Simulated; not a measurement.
# Hf12Au6, PBEsol: a self-consistent calculation at fixed positions

Program: an electronic-structure code (development build), plane waves with its own PAW datasets. The cell is a slab in vacuum. It was generated, and needn't be a real material.

## Input

Lengths are in Å, energies in eV and positions fractional. Keys for the starting density, mixing and convergence are left out.

```yaml
crystal:
  lattice:
    - [3.335518, 0.0, 0.0]
    - [1.813491, -6.169115, 0.0]
    - [0.0, 0.0, 26.557817]
  atoms:
    - { symbol: Hf, position: [0.649283, 0.660762, 0.025176] }
    - { symbol: Hf, position: [0.745365, 0.506393, 0.137478] }
    - { symbol: Hf, position: [0.819611, 0.379789, 0.261414] }
    - { symbol: Hf, position: [0.861834, 0.243044, 0.377229] }
    - { symbol: Hf, position: [0.910719, 0.115097, 0.497964] }
    - { symbol: Hf, position: [0.974931, 0.029301, 0.618264] }
    - { symbol: Hf, position: [0.348855, 0.266015, 0.060388] }
    - { symbol: Hf, position: [0.47999, 0.108655, 0.175072] }
    - { symbol: Hf, position: [0.531317, 0.959664, 0.296666] }
    - { symbol: Hf, position: [0.585179, 0.870307, 0.415048] }
    - { symbol: Hf, position: [0.587822, 0.753556, 0.538891] }
    - { symbol: Hf, position: [0.680076, 0.592031, 0.656225] }
    - { symbol: Au, position: [0.053884, 0.878261, 0.100742] }
    - { symbol: Au, position: [0.162891, 0.73466, 0.2192] }
    - { symbol: Au, position: [0.132727, 0.65959, 0.338145] }
    - { symbol: Au, position: [0.27552, 0.484698, 0.462295] }
    - { symbol: Au, position: [0.310433, 0.391249, 0.583596] }
    - { symbol: Au, position: [0.382786, 0.227722, 0.703612] }
kpoints:
  mp_grid: { grid: [6, 3, 1], shift: [0.0, 0.0, 0.0] }
magnetization:
  spin_polarized: false
scf:
  occupations: { method: cold, width: 0.0334 }
  lower_state_search: "off"
hamiltonian:
  pseudopotentials: { kind: paw }
  xc: pbesol
basis:
  ecutwfc: 420
```

## Result

- Free energy: -265218.8000 eV per cell, -14734.3778 eV per atom (its zero depends on the PAW datasets)
- Energy extrapolated to zero smearing: -265218.8000 eV per cell
- Valence electrons: 426
- k-points at the start of the run: 10
- Spin: not polarised

Electrons near each atom are the smooth valence density's integral over a sphere (radii in Å: Hf 1.40, Au 1.40). The spheres may overlap, only waves up to 11 Å⁻¹ are summed, and the values aren't ionic charges.

| Atom | Electrons |
|---|---|
| Hf 1 | 23.80 |
| Hf 2 | 23.91 |
| Hf 3 | 23.81 |
| Hf 4 | 23.84 |
| Hf 5 | 23.90 |
| Hf 6 | 23.80 |
| Hf 7 | 23.86 |
| Hf 8 | 23.84 |
| Hf 9 | 23.95 |
| Hf 10 | 23.91 |
| Hf 11 | 23.89 |
| Hf 12 | 23.74 |
| Au 13 | 17.93 |
| Au 14 | 17.90 |
| Au 15 | 17.98 |
| Au 16 | 17.82 |
| Au 17 | 17.93 |
| Au 18 | 17.70 |

Long-wave Fourier components of the smooth valence density, as its integral over the cell times exp(-iG·r), in electrons:

| h k l | d, Å | Re | Im |
|---|---|---|---|
| 0 0 1 | 26.558 | -87.5 | -116 |
| 0 0 2 | 13.279 | 20.9 | -91.5 |
| 0 0 3 | 8.853 | 27.2 | -14.7 |
| 0 0 4 | 6.639 | -21.1 | -17.4 |
| 0 1 0 | 6.169 | -1.79 | -3.91 |
| 0 1 1 | 6.009 | -17.2 | -5.27 |
| 0 1 -1 | 6.009 | -30.8 | 10.9 |
| 0 1 2 | 5.595 | -8.63 | 34.7 |
| 0 1 -2 | 5.595 | 5.51 | -0.13 |
| 0 0 5 | 5.312 | -9.80 | -33.0 |
| 0 1 3 | 5.061 | -29.6 | 6.89 |
| 0 1 -3 | 5.061 | -0.01 | 2.38 |
| 0 1 4 | 4.519 | 4.51 | 2.92 |
| 0 1 -4 | 4.519 | -21.7 | 4.42 |

This state isn't known to be the ground state.
